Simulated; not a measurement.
# Ba2O6HoPt, PBE: a self-consistent calculation at fixed positions

Program: an electronic-structure code (development build), plane waves with its own PAW datasets. The cell is a known structure type with other elements put in, then strained and with its atoms displaced. It was generated, and needn't be a real material.

## Input

Lengths are in Å, energies in eV and positions fractional. Keys for the starting density, mixing and convergence are left out.

```yaml
crystal:
  lattice:
    - [-0.015727, 4.136259, 4.068771]
    - [4.013613, 0.049424, 4.003619]
    - [3.959568, 4.017062, 0.103469]
  atoms:
    - { symbol: Ba, position: [0.224424, 0.252179, 0.251893] }
    - { symbol: Ba, position: [0.746871, 0.747873, 0.770364] }
    - { symbol: O, position: [0.777717, 0.221046, 0.231007] }
    - { symbol: O, position: [0.248644, 0.733079, 0.232549] }
    - { symbol: O, position: [0.223467, 0.771451, 0.775562] }
    - { symbol: O, position: [0.750571, 0.263687, 0.750628] }
    - { symbol: O, position: [0.248726, 0.216695, 0.766012] }
    - { symbol: O, position: [0.7936, 0.772413, 0.194645] }
    - { symbol: Ho, position: [0.482546, 0.525408, 0.505805] }
    - { symbol: Pt, position: [0.012784, 0.999275, 0.989302] }
kpoints:
  mp_grid: { grid: [4, 4, 4], shift: [0.0, 0.0, 0.0] }
magnetization:
  spin_polarized: false
scf:
  occupations: { method: fermi_dirac }
  lower_state_search: "off"
hamiltonian:
  pseudopotentials: { kind: paw }
  xc: pbe
basis:
  ecutwfc: 420
```

## Result

- Free energy: -39147.4489 eV per cell, -3914.7449 eV per atom (its zero depends on the PAW datasets)
- Energy extrapolated to zero smearing: -39147.0786 eV per cell
- Valence electrons: 95
- k-points at the start of the run: 36
- Spin: not polarised

Electrons near each atom are the smooth valence density's integral over a sphere (radii in Å: Ba 1.40, O 0.95, Ho 1.40, Pt 1.40). The spheres may overlap, only waves up to 11 Å⁻¹ are summed, and the values aren't ionic charges.

| Atom | Electrons |
|---|---|
| Ba 1 | 7.47 |
| Ba 2 | 7.47 |
| O 3 | 5.78 |
| O 4 | 5.77 |
| O 5 | 5.93 |
| O 6 | 5.72 |
| O 7 | 5.85 |
| O 8 | 5.87 |
| Ho 9 | 19.54 |
| Pt 10 | 18.94 |

Long-wave Fourier components of the smooth valence density, as its integral over the cell times exp(-iG·r), in electrons:

| h k l | d, Å | Re | Im |
|---|---|---|---|
| 1 0 0 | 4.706 | 1.39 | -3.06 |
| 1 1 1 | 4.682 | -0.21 | 1.43 |
| 0 1 0 | 4.606 | -0.37 | 2.78 |
| 0 0 1 | 4.524 | 2.18 | 1.77 |
| 1 0 1 | 4.049 | 28.8 | -0.14 |
| 0 1 1 | 3.994 | 28.6 | 0.79 |
| 1 1 0 | 3.982 | 29.2 | -1.42 |
| 2 1 1 | 2.901 | 21.3 | 0.39 |
| 1 -1 0 | 2.869 | 20.6 | 2.06 |
| 1 2 1 | 2.834 | 20.4 | -3.18 |
| 1 1 2 | 2.818 | 20.5 | -0.86 |
| 1 0 -1 | 2.806 | 21.1 | 2.88 |
| 0 1 -1 | 2.781 | 20.5 | -0.35 |
| 2 0 1 | 2.473 | -2.20 | -3.18 |

This state isn't known to be the ground state.
